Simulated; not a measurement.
# Cr2O4, r2SCAN: a self-consistent calculation at fixed positions

Program: an electronic-structure code (development build), plane waves with its own PAW datasets. The cell is a known structure type with other elements put in, at an estimated volume. It was generated, and needn't be a real material.

## Input

Lengths are in Å, energies in eV and positions fractional. Keys for the starting density, mixing and convergence are left out.

```yaml
crystal:
  lattice:
    - [4.49935454, 0.0, 0.0]
    - [0.0, 4.49935454, 0.0]
    - [0.0, 0.0, 2.95765825]
  atoms:
    - { symbol: Cr, position: [0.0, 0.0, 0.0], spin: 2.0 }
    - { symbol: Cr, position: [0.5, 0.5, 0.5], spin: 2.0 }
    - { symbol: O, position: [0.304, 0.304, 0.0] }
    - { symbol: O, position: [0.696, 0.696, 0.0] }
    - { symbol: O, position: [0.804, 0.196, 0.5] }
    - { symbol: O, position: [0.196, 0.804, 0.5] }
kpoints:
  mp_grid: { grid: [4, 4, 6], shift: [0.0, 0.0, 0.5] }
magnetization:
  spin_polarized: true
scf:
  occupations: { method: fermi_dirac, width: 0.0783 }
hamiltonian:
  pseudopotentials: { kind: paw }
  xc: r2scan
basis:
  ecutwfc: 500
```

## Result

- Free energy: -9042.3392 eV per cell, -1507.0565 eV per atom (its zero depends on the PAW datasets)
- Energy extrapolated to zero smearing: -9042.3275 eV per cell
- Valence electrons: 52
- k-points at the start of the run: 18
- Spin: collinear
- Total spin moment of the cell: about 4.0 μB

Electrons near each atom are the smooth valence density's integral over a sphere (radii in Å: Cr 1.40, O 0.95). The spheres may overlap, only waves up to 11 Å⁻¹ are summed, and the values aren't ionic charges. The spin moments are the program's own, from other spheres that don't overlap.

| Atom | Electrons | Spin moment, μB |
|---|---|---|
| Cr 1 | 14.34 | 1.92 |
| Cr 2 | 14.34 | 1.92 |
| O 3 | 5.73 | -0.15 |
| O 4 | 5.73 | -0.15 |
| O 5 | 5.73 | -0.15 |
| O 6 | 5.73 | -0.15 |

Long-wave Fourier components of the smooth valence density, as its integral over the cell times exp(-iG·r), in electrons:

| h k l | d, Å | Re | Im |
|---|---|---|---|
| 1 1 0 | 3.182 | 21.0 | 0.00 |
| 1 -1 0 | 3.182 | 21.0 | 0.00 |
| 0 1 1 | 2.471 | 10.8 | 0.00 |
| 0 1 -1 | 2.471 | 10.8 | 0.00 |
| 1 0 1 | 2.471 | 10.8 | 0.00 |
| 1 0 -1 | 2.471 | 10.8 | 0.00 |
| 0 2 0 | 2.250 | 3.94 | 0.00 |
| 2 0 0 | 2.250 | 3.94 | 0.00 |
| 1 1 1 | 2.166 | -11.9 | 0.00 |
| 1 1 -1 | 2.166 | -11.9 | 0.00 |
| 1 -1 1 | 2.166 | 11.9 | 0.00 |
| 1 -1 -1 | 2.166 | 11.9 | 0.00 |
| 1 2 0 | 2.012 | 7.27 | 0.00 |
| 1 -2 0 | 2.012 | -7.27 | 0.00 |

This state isn't known to be the ground state.
